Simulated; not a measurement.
# Li3YbBi2, PBE: a self-consistent calculation at fixed positions

Program: an electronic-structure code (development build), plane waves with its own PAW datasets. The cell is a known structure type with other elements put in, then strained and with its atoms displaced. It was generated, and needn't be a real material.

## Input

Lengths are in Å, energies in eV and positions fractional. Keys for the starting density, mixing and convergence are left out.

```yaml
crystal:
  lattice:
    - [4.680249, 0.010629, -0.010608]
    - [-2.330919, 4.034842, -0.034059]
    - [-0.016795, -0.07196, 7.543586]
  atoms:
    - { symbol: Li, position: [0.245606, 0.632888, 0.64966] }
    - { symbol: Li, position: [0.609323, 0.329263, 0.353827] }
    - { symbol: Li, position: [0.041684, 0.962957, 0.542718] }
    - { symbol: Yb, position: [0.908052, 0.958138, 0.991587] }
    - { symbol: Bi, position: [0.381162, 0.712979, 0.249209] }
    - { symbol: Bi, position: [0.607287, 0.29066, 0.765446] }
kpoints:
  mp_grid: { grid: [5, 5, 3], shift: [0.5, 0.5, 0.0] }
magnetization:
  spin_polarized: false
scf:
  occupations: { method: fermi_dirac }
  lower_state_search: "off"
hamiltonian:
  pseudopotentials: { kind: paw }
  xc: pbe
basis:
  ecutwfc: 420
```

## Result

- Free energy: -39205.1650 eV per cell, -6534.1942 eV per atom (its zero depends on the PAW datasets)
- Energy extrapolated to zero smearing: -39205.0776 eV per cell
- Valence electrons: 63
- k-points at the start of the run: 38
- Spin: not polarised

Electrons near each atom are the smooth valence density's integral over a sphere (radii in Å: Li 1.40, Yb 1.40, Bi 1.40). The spheres may overlap, only waves up to 11 Å⁻¹ are summed, and the values aren't ionic charges.

| Atom | Electrons |
|---|---|
| Li 1 | 2.73 |
| Li 2 | 2.76 |
| Li 3 | 2.56 |
| Yb 4 | 21.99 |
| Bi 5 | 13.00 |
| Bi 6 | 13.03 |

Long-wave Fourier components of the smooth valence density, as its integral over the cell times exp(-iG·r), in electrons:

| h k l | d, Å | Re | Im |
|---|---|---|---|
| 0 0 1 | 7.543 | 17.8 | 1.84 |
| 1 0 0 | 4.058 | 0.57 | 8.45 |
| 1 -1 0 | 4.042 | 8.54 | 3.68 |
| 0 1 0 | 4.040 | 12.9 | 5.18 |
| 0 0 2 | 3.771 | -0.64 | 2.71 |
| 1 0 -1 | 3.594 | 23.4 | 9.10 |
| 0 1 -1 | 3.590 | 1.37 | 2.68 |
| 1 -1 1 | 3.571 | 30.2 | 7.37 |
| 1 -1 -1 | 3.554 | 2.10 | 4.89 |
| 1 0 1 | 3.553 | 3.42 | 13.5 |
| 0 1 1 | 3.533 | 31.6 | 4.47 |
| 0 1 -2 | 2.784 | 16.6 | 3.58 |
| 1 0 -2 | 2.781 | 30.4 | 10.7 |
| 1 -1 2 | 2.765 | 26.1 | 5.61 |

This state isn't known to be the ground state.
